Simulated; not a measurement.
# Cl4K2Pd, PBE with spin-orbit coupling: a self-consistent calculation at fixed positions

Program: an electronic-structure code (development build), plane waves with its own PAW datasets. The cell matches entry 2107184 of the Crystallography Open Database, at 1.037 times its volume per atom.

## Input

Lengths are in Å, energies in eV and positions fractional. Keys for the starting density, mixing and convergence are left out.

```yaml
crystal:
  lattice:
    - [7.112194, 0.0, 0.0]
    - [0.0, 7.112194, 0.0]
    - [0.0, 0.0, 4.129808]
  atoms:
    - { symbol: Cl, position: [0.23214, 0.23214, 0.0] }
    - { symbol: Cl, position: [0.76786, 0.23214, 0.0] }
    - { symbol: Cl, position: [0.76786, 0.76786, 0.0] }
    - { symbol: Cl, position: [0.23214, 0.76786, 0.0] }
    - { symbol: K, position: [0.0, 0.5, 0.5] }
    - { symbol: K, position: [0.5, 0.0, 0.5] }
    - { symbol: Pd, position: [0.0, 0.0, 0.0], spin: 1, spin_axis: [0.0, 0.0, 1.0] }
kpoints:
  mp_grid: { grid: [3, 3, 4], shift: [0.0, 0.0, 0.0] }
magnetization:
  noncollinear: true
  spin_orbit: true
scf:
  occupations: { method: fermi_dirac }
hamiltonian:
  pseudopotentials: { kind: paw_fr }
  xc: pbe
basis:
  ecutwfc: 420
```

## Result

- Free energy: -14378.3276 eV per cell, -2054.0468 eV per atom (its zero depends on the PAW datasets)
- Energy extrapolated to zero smearing: -14378.3272 eV per cell
- Valence electrons: 64
- k-points at the start of the run: 9
- Spin: spinor wavefunctions, with every site's spin moment under 0.01 μB

Electrons near each atom are the smooth valence density's integral over a sphere (radii in Å: Cl 1.28, K 1.40, Pd 1.40). The spheres may overlap, only waves up to 11 Å⁻¹ are summed, and the values aren't ionic charges.

| Atom | Electrons |
|---|---|
| Cl 1 | 6.24 |
| Cl 2 | 6.24 |
| Cl 3 | 6.24 |
| Cl 4 | 6.24 |
| K 5 | 7.82 |
| K 6 | 7.82 |
| Pd 7 | 17.34 |

Long-wave Fourier components of the smooth valence density, as its integral over the cell times exp(-iG·r), in electrons:

| h k l | d, Å | Re | Im |
|---|---|---|---|
| 0 1 0 | 7.112 | 19.3 | 0.00 |
| 1 0 0 | 7.112 | 19.3 | 0.00 |
| 1 1 0 | 5.029 | 1.45 | 0.00 |
| 1 -1 0 | 5.029 | 1.45 | 0.00 |
| 0 0 1 | 4.130 | 21.0 | 0.00 |
| 0 1 1 | 3.571 | 14.9 | 0.00 |
| 0 1 -1 | 3.571 | 14.9 | 0.00 |
| 1 0 1 | 3.571 | 14.9 | 0.00 |
| 1 0 -1 | 3.571 | 14.9 | 0.00 |
| 0 2 0 | 3.556 | 7.66 | 0.00 |
| 2 0 0 | 3.556 | 7.66 | 0.00 |
| 1 1 1 | 3.192 | 22.8 | 0.00 |
| 1 1 -1 | 3.192 | 22.8 | 0.00 |
| 1 -1 1 | 3.192 | 22.8 | 0.00 |

This state isn't known to be the ground state.
